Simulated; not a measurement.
# Pt7Cu, PBE: a self-consistent calculation at fixed positions

Program: an electronic-structure code (development build), plane waves with its own PAW datasets. The cell is strained, with displaced atoms. It was generated, and needn't be a real material.

## Input

Lengths are in Å, energies in eV and positions fractional. Keys for the starting density, mixing and convergence are left out.

```yaml
crystal:
  lattice:
    - [-0.03064, 3.929425, 3.87899]
    - [3.867164, 0.007976, 3.840374]
    - [3.877498, 3.901142, -0.002358]
  atoms:
    - { symbol: Pt, position: [0.527074, 0.454969, 0.514775] }
    - { symbol: Pt, position: [0.505151, 0.965782, 0.024255] }
    - { symbol: Pt, position: [0.457505, 0.994045, 0.545674] }
    - { symbol: Pt, position: [0.99398, 0.508139, 0.468897] }
    - { symbol: Pt, position: [0.027175, 0.458765, 0.999186] }
    - { symbol: Pt, position: [0.503425, 0.516287, 0.014039] }
    - { symbol: Pt, position: [0.960994, 0.979511, 0.555847] }
    - { symbol: Cu, position: [0.976085, 0.968238, 0.035441] }
kpoints:
  mp_grid: { grid: [4, 4, 4], shift: [0.5, 0.0, 0.5] }
magnetization:
  spin_polarized: false
scf:
  occupations: { method: fermi_dirac }
  lower_state_search: "off"
hamiltonian:
  pseudopotentials: { kind: paw }
  xc: pbe
basis:
  ecutwfc: 420
```

## Result

- Free energy: -94285.5520 eV per cell, -11785.6940 eV per atom (its zero depends on the PAW datasets)
- Energy extrapolated to zero smearing: -94285.3896 eV per cell
- Valence electrons: 145
- k-points at the start of the run: 32
- Spin: not polarised

Electrons near each atom are the smooth valence density's integral over a sphere (radii in Å: Pt 1.40, Cu 1.40). The spheres may overlap, only waves up to 11 Å⁻¹ are summed, and the values aren't ionic charges.

| Atom | Electrons |
|---|---|
| Pt 1 | 17.22 |
| Pt 2 | 17.22 |
| Pt 3 | 17.13 |
| Pt 4 | 17.16 |
| Pt 5 | 17.12 |
| Pt 6 | 17.17 |
| Pt 7 | 17.19 |
| Cu 8 | 18.80 |

Long-wave Fourier components of the smooth valence density, as its integral over the cell times exp(-iG·r), in electrons:

| h k l | d, Å | Re | Im |
|---|---|---|---|
| 1 0 0 | 4.525 | 2.44 | 3.49 |
| 0 0 1 | 4.482 | 3.70 | 0.42 |
| 1 1 1 | 4.478 | 1.96 | -0.40 |
| 0 1 0 | 4.465 | 2.90 | 3.27 |
| 1 0 1 | 3.911 | 2.95 | -4.82 |
| 0 1 1 | 3.887 | 3.93 | 10.0 |
| 1 1 0 | 3.861 | 1.74 | 2.85 |
| 1 -1 0 | 2.764 | 4.38 | 0.36 |
| 2 1 1 | 2.760 | 4.18 | 2.15 |
| 1 0 -1 | 2.754 | 3.33 | 1.94 |
| 1 1 2 | 2.750 | 4.13 | -8.99 |
| 0 1 -1 | 2.735 | 3.12 | 0.44 |
| 1 2 1 | 2.725 | 3.23 | 9.23 |
| 2 0 1 | 2.366 | 5.15 | -6.52 |

This state isn't known to be the ground state.
